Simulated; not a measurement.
# As4Er2Ni7, PBE: a self-consistent calculation at fixed positions

Program: an electronic-structure code (development build), plane waves with its own PAW datasets. The cell is a crystal's, with a point defect. It was generated, and needn't be a real material.

## Input

Lengths are in Å, energies in eV and positions fractional. Keys for the starting density, mixing and convergence are left out.

```yaml
crystal:
  lattice:
    - [7.168421, -0.087446, -0.016618]
    - [-0.087446, 7.046364, 0.001315]
    - [-0.008652, 0.000685, 3.695843]
  atoms:
    - { symbol: As, position: [0.192859, 0.804944, 0.044455] }
    - { symbol: As, position: [0.68981, 0.716696, 0.560904] }
    - { symbol: As, position: [0.754215, 0.218444, 0.94833] }
    - { symbol: As, position: [0.361454, 0.295594, 0.512336] }
    - { symbol: Er, position: [0.994362, 0.021891, 0.49329] }
    - { symbol: Er, position: [0.535767, 0.516131, 0.008146] }
    - { symbol: Ni, position: [0.383888, 0.091124, 0.007198] }
    - { symbol: Ni, position: [0.386943, 0.871161, 0.539956] }
    - { symbol: Ni, position: [0.653413, 0.912637, 0.039397] }
    - { symbol: Ni, position: [0.593836, 0.12631, 0.457684] }
    - { symbol: Ni, position: [0.888252, 0.638815, 0.978636] }
    - { symbol: Ni, position: [0.150121, 0.625019, 0.491219] }
    - { symbol: Ni, position: [0.106646, 0.316689, 0.076289] }
kpoints:
  mp_grid: { grid: [3, 3, 5], shift: [0.5, 0.0, 0.0] }
magnetization:
  spin_polarized: false
scf:
  occupations: { method: fermi_dirac }
  lower_state_search: "off"
hamiltonian:
  pseudopotentials: { kind: paw }
  xc: pbe
basis:
  ecutwfc: 420
```

## Result

- Free energy: -84477.8264 eV per cell, -6498.2943 eV per atom (its zero depends on the PAW datasets)
- Energy extrapolated to zero smearing: -84477.2262 eV per cell
- Valence electrons: 230
- k-points at the start of the run: 23
- Spin: not polarised

Electrons near each atom are the smooth valence density's integral over a sphere (radii in Å: As 1.40, Er 1.40, Ni 1.38). The spheres may overlap, only waves up to 11 Å⁻¹ are summed, and the values aren't ionic charges.

| Atom | Electrons |
|---|---|
| As 1 | 14.73 |
| As 2 | 14.74 |
| As 3 | 14.54 |
| As 4 | 14.66 |
| Er 5 | 20.18 |
| Er 6 | 20.47 |
| Ni 7 | 18.29 |
| Ni 8 | 18.15 |
| Ni 9 | 18.33 |
| Ni 10 | 18.71 |
| Ni 11 | 17.84 |
| Ni 12 | 17.91 |
| Ni 13 | 17.51 |

Long-wave Fourier components of the smooth valence density, as its integral over the cell times exp(-iG·r), in electrons:

| h k l | d, Å | Re | Im |
|---|---|---|---|
| 1 0 0 | 7.167 | -21.4 | -3.98 |
| 0 1 0 | 7.045 | 23.1 | 8.36 |
| 1 -1 0 | 5.087 | -10.2 | -6.63 |
| 1 1 0 | 4.963 | -18.5 | 12.9 |
| 0 0 1 | 3.696 | 13.4 | -6.14 |
| 2 0 0 | 3.583 | 6.65 | -21.3 |
| 0 2 0 | 3.522 | -7.58 | -21.7 |
| 1 0 -1 | 3.291 | 7.87 | 22.4 |
| 1 0 1 | 3.279 | -8.52 | 14.2 |
| 0 1 1 | 3.273 | -27.1 | -10.5 |
| 0 1 -1 | 3.272 | -11.8 | -4.59 |
| 2 -1 0 | 3.226 | -4.97 | 24.7 |
| 1 -2 0 | 3.192 | -31.8 | 13.7 |
| 2 1 0 | 3.163 | 7.52 | -2.47 |

This state isn't known to be the ground state.
